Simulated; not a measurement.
# SrCrO3, a composed functional: a self-consistent calculation at fixed positions

Program: an electronic-structure code (development build), plane waves with its own PAW datasets. The cell is a known structure type with other elements put in, then strained and with its atoms displaced. It was generated, and needn't be a real material.

## Input

Lengths are in Å, energies in eV and positions fractional. Keys for the starting density, mixing and convergence are left out.

```yaml
crystal:
  lattice:
    - [3.614775, 0.04819, -0.003788]
    - [0.04819, 3.841259, 0.051208]
    - [-0.003788, 0.051208, 3.765318]
  atoms:
    - { symbol: Sr, position: [0.489237, 0.517071, 0.515046] }
    - { symbol: Cr, position: [0.92664, 0.080083, 0.996433], spin: 3.0 }
    - { symbol: O, position: [0.497338, 0.025918, 0.979921] }
    - { symbol: O, position: [0.997295, 0.475582, 0.009904] }
    - { symbol: O, position: [0.006287, 0.978471, 0.557512] }
kpoints:
  mp_grid: { grid: [5, 5, 5], shift: [0, 0, 0] }
magnetization:
  spin_polarized: true
scf:
  occupations: { method: fermi_dirac, width: 0.0382 }
hamiltonian:
  pseudopotentials: { kind: paw }
  xc:
    exchange: hjs_pbesol
    correlation: pbesol
    exx: { coeff: 0.258, omega: 0.24 }
basis:
  ecutwfc: 420
```

## Result

- Free energy: -8556.9103 eV per cell, -1711.3821 eV per atom (its zero depends on the PAW datasets)
- Energy extrapolated to zero smearing: -8556.9103 eV per cell
- Valence electrons: 42
- k-points at the start of the run: 63
- Spin: collinear
- Total spin moment of the cell: about 2.0 μB

Electrons near each atom are the smooth valence density's integral over a sphere (radii in Å: Sr 1.40, Cr 1.40, O 0.95). The spheres may overlap, only waves up to 11 Å⁻¹ are summed, and the values aren't ionic charges. The spin moments are the program's own, from other spheres that don't overlap.

| Atom | Electrons | Spin moment, μB |
|---|---|---|
| Sr 1 | 8.17 | 0.01 |
| Cr 2 | 16.76 | 1.29 |
| O 3 | 5.98 | 0.04 |
| O 4 | 5.98 | 0.02 |
| O 5 | 5.84 | 0.05 |

Long-wave Fourier components of the smooth valence density, as the integral over the cell of the density times exp(-iG·r), in electrons:

| h k l | d, Å | Re | Im |
|---|---|---|---|
| 0 1 0 | 3.839 | 8.44 | -5.41 |
| 0 0 1 | 3.764 | 9.80 | 2.95 |
| 1 0 0 | 3.614 | 8.52 | 4.02 |
| 0 1 1 | 2.725 | 7.55 | -4.47 |
| 1 1 0 | 2.666 | 8.39 | -0.22 |
| 0 1 -1 | 2.652 | 7.52 | -8.43 |
| 1 0 -1 | 2.610 | 7.45 | 3.68 |
| 1 0 1 | 2.604 | 7.51 | 4.69 |
| 1 -1 0 | 2.598 | 4.47 | 6.73 |
| 1 1 1 | 2.193 | -5.79 | 0.85 |
| 1 1 -1 | 2.159 | -5.22 | -2.01 |
| 1 -1 -1 | 2.159 | -8.57 | 4.58 |
| 1 -1 1 | 2.118 | -8.03 | 7.07 |
| 0 2 0 | 1.920 | 13.7 | -5.05 |

This state isn't known to be the ground state. A hybrid can settle in a wrong state on a partly filled d or f shell, so these values are doubtful.
